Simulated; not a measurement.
# Cs2Cl6Tl2, r2SCAN: a self-consistent calculation at fixed positions

Program: an electronic-structure code (development build), plane waves with its own PAW datasets. The cell is a known structure type with other elements put in, at an estimated volume, with no exact symmetry. It was generated, and needn't be a real material.

## Input

Lengths are in Å, energies in eV and positions fractional. Keys for the starting density, mixing and convergence are left out.

```yaml
crystal:
  lattice:
    - [7.73306653, 0.1455088, -0.0948963]
    - [-3.74051951, 6.64993731, 0.02330928]
    - [-0.08119485, -0.02384892, 6.81489936]
  atoms:
    - { symbol: Cs, position: [0.649818, 0.290757, 0.243096] }
    - { symbol: Cs, position: [0.30937, 0.657478, 0.754274] }
    - { symbol: Cl, position: [0.163062, 0.831122, 0.262269] }
    - { symbol: Cl, position: [0.321784, 0.171274, 0.744136] }
    - { symbol: Cl, position: [0.148332, 0.331549, 0.25289] }
    - { symbol: Cl, position: [0.841796, 0.155584, 0.745351] }
    - { symbol: Cl, position: [0.673385, 0.833436, 0.228217] }
    - { symbol: Cl, position: [0.855333, 0.653517, 0.759385] }
    - { symbol: Tl, position: [0.010294, 0.996378, 0.000585] }
    - { symbol: Tl, position: [0.997249, 0.002046, 0.478954] }
kpoints:
  mp_grid: { grid: [3, 3, 3], shift: [0.0, 0.0, 0.5] }
magnetization:
  spin_polarized: false
scf:
  occupations: { method: cold, width: 0.0126 }
  lower_state_search: "off"
hamiltonian:
  pseudopotentials: { kind: paw }
  xc: r2scan
basis:
  ecutwfc: 500
```

## Result

- Free energy: -40804.1025 eV per cell, -4080.4102 eV per atom (its zero depends on the PAW datasets)
- Energy extrapolated to zero smearing: -40804.1022 eV per cell
- Valence electrons: 86
- k-points at the start of the run: 14
- Spin: not polarised

Electrons near each atom are the smooth valence density's integral over a sphere (radii in Å: Cs 1.40, Cl 1.28, Tl 1.40). The spheres may overlap, only waves up to 11 Å⁻¹ are summed, and the values aren't ionic charges.

| Atom | Electrons |
|---|---|
| Cs 1 | 6.66 |
| Cs 2 | 6.66 |
| Cl 3 | 6.18 |
| Cl 4 | 6.17 |
| Cl 5 | 6.17 |
| Cl 6 | 6.18 |
| Cl 7 | 6.17 |
| Cl 8 | 6.15 |
| Tl 9 | 11.19 |
| Tl 10 | 11.19 |

Long-wave Fourier components of the smooth valence density, as its integral over the cell times exp(-iG·r), in electrons:

| h k l | d, Å | Re | Im |
|---|---|---|---|
| 0 0 1 | 6.813 | 0.80 | -1.36 |
| 1 0 0 | 6.810 | 24.2 | -1.61 |
| 0 1 0 | 6.719 | 22.6 | -0.91 |
| 1 -1 0 | 6.593 | 19.6 | -0.11 |
| 1 0 -1 | 4.876 | -2.12 | 0.35 |
| 0 1 -1 | 4.799 | 0.34 | 4.31 |
| 1 -1 -1 | 4.779 | -0.24 | 0.17 |
| 0 1 1 | 4.769 | -0.74 | -1.97 |
| 1 0 1 | 4.759 | 0.94 | 0.97 |
| 1 -1 1 | 4.697 | 1.12 | -1.35 |
| 1 1 0 | 3.940 | 16.5 | 2.20 |
| 2 -1 0 | 3.864 | 16.2 | -0.46 |
| 1 -2 0 | 3.814 | 16.3 | 0.04 |
| 1 1 -1 | 3.437 | -0.99 | 0.69 |

This state isn't known to be the ground state.
